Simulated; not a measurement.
# Au4Na4, a composed functional: a self-consistent calculation at fixed positions

Program: an electronic-structure code (development build), plane waves with its own PAW datasets. The cell is a known structure type with other elements put in, at an estimated volume. It was generated, and needn't be a real material.

## Input

Lengths are in Å, energies in eV and positions fractional. Keys for the starting density, mixing and convergence are left out.

```yaml
crystal:
  lattice:
    - [3.807175, 0.0, 0.0]
    - [0.0, 3.807175, 0.0]
    - [0.0, 0.0, 12.016671]
  atoms:
    - { symbol: Au, position: [0.0, 0.0, 0.0] }
    - { symbol: Au, position: [0.5, 0.0, 0.5] }
    - { symbol: Au, position: [0.5, 0.5, 0.0] }
    - { symbol: Au, position: [0.0, 0.5, 0.5] }
    - { symbol: Na, position: [0.25, 0.25, 0.153] }
    - { symbol: Na, position: [0.25, 0.25, 0.653] }
    - { symbol: Na, position: [0.75, 0.75, 0.347] }
    - { symbol: Na, position: [0.75, 0.75, 0.847] }
kpoints:
  mp_grid: { grid: [3, 3, 1], shift: [0, 0, 0] }
magnetization:
  spin_polarized: false
scf:
  occupations: { method: fermi_dirac, width: 0.0991 }
hamiltonian:
  pseudopotentials: { kind: paw }
  xc:
    exchange: pbe
    correlation: pbe
    exx: { coeff: 0.153, omega: 0.224 }
basis:
  ecutwfc: 420
```

## Result

The hybrid ran on the mesh above. Its free energy and density were then corrected to a 5×5×2 mesh, by adding the change that a PBE run showed between the two meshes.

- Free energy: -58545.8448 eV per cell, -7318.2306 eV per atom (its zero depends on the PAW datasets)
- Valence electrons: 112
- k-points at the start of the run: 3
- Spin: not polarised

Electrons near each atom are the smooth valence density's integral over a sphere (radii in Å: Au 1.40, Na 1.40). The spheres may overlap, only waves up to 11 Å⁻¹ are summed, and the values aren't ionic charges.

| Atom | Electrons |
|---|---|
| Au 1 | 18.08 |
| Au 2 | 18.08 |
| Au 3 | 18.08 |
| Au 4 | 18.08 |
| Na 5 | 8.87 |
| Na 6 | 8.87 |
| Na 7 | 8.87 |
| Na 8 | 8.87 |

Long-wave Fourier components of the smooth valence density, as its integral over the cell times exp(-iG·r), in electrons:

| h k l | d, Å | Re | Im |
|---|---|---|---|
| 0 0 2 | 6.008 | 56.1 | 0.00 |
| 0 1 2 | 3.216 | -25.6 | 0.00 |
| 0 1 -2 | 3.216 | 25.6 | 0.00 |
| 1 0 2 | 3.216 | -25.6 | 0.00 |
| 1 0 -2 | 3.216 | 25.6 | 0.00 |
| 0 0 4 | 3.004 | 26.3 | 0.00 |
| 1 1 0 | 2.692 | -25.4 | 0.00 |
| 1 -1 0 | 2.692 | 25.4 | 0.00 |
| 1 1 1 | 2.627 | 41.1 | 0.00 |
| 1 1 -1 | 2.627 | 41.1 | 0.00 |
| 1 -1 1 | 2.627 | 41.1 | 0.00 |
| 1 -1 -1 | 2.627 | 41.1 | 0.00 |
| 1 1 2 | 2.457 | 8.36 | 0.00 |
| 1 1 -2 | 2.457 | 8.36 | 0.00 |

This state isn't known to be the ground state.
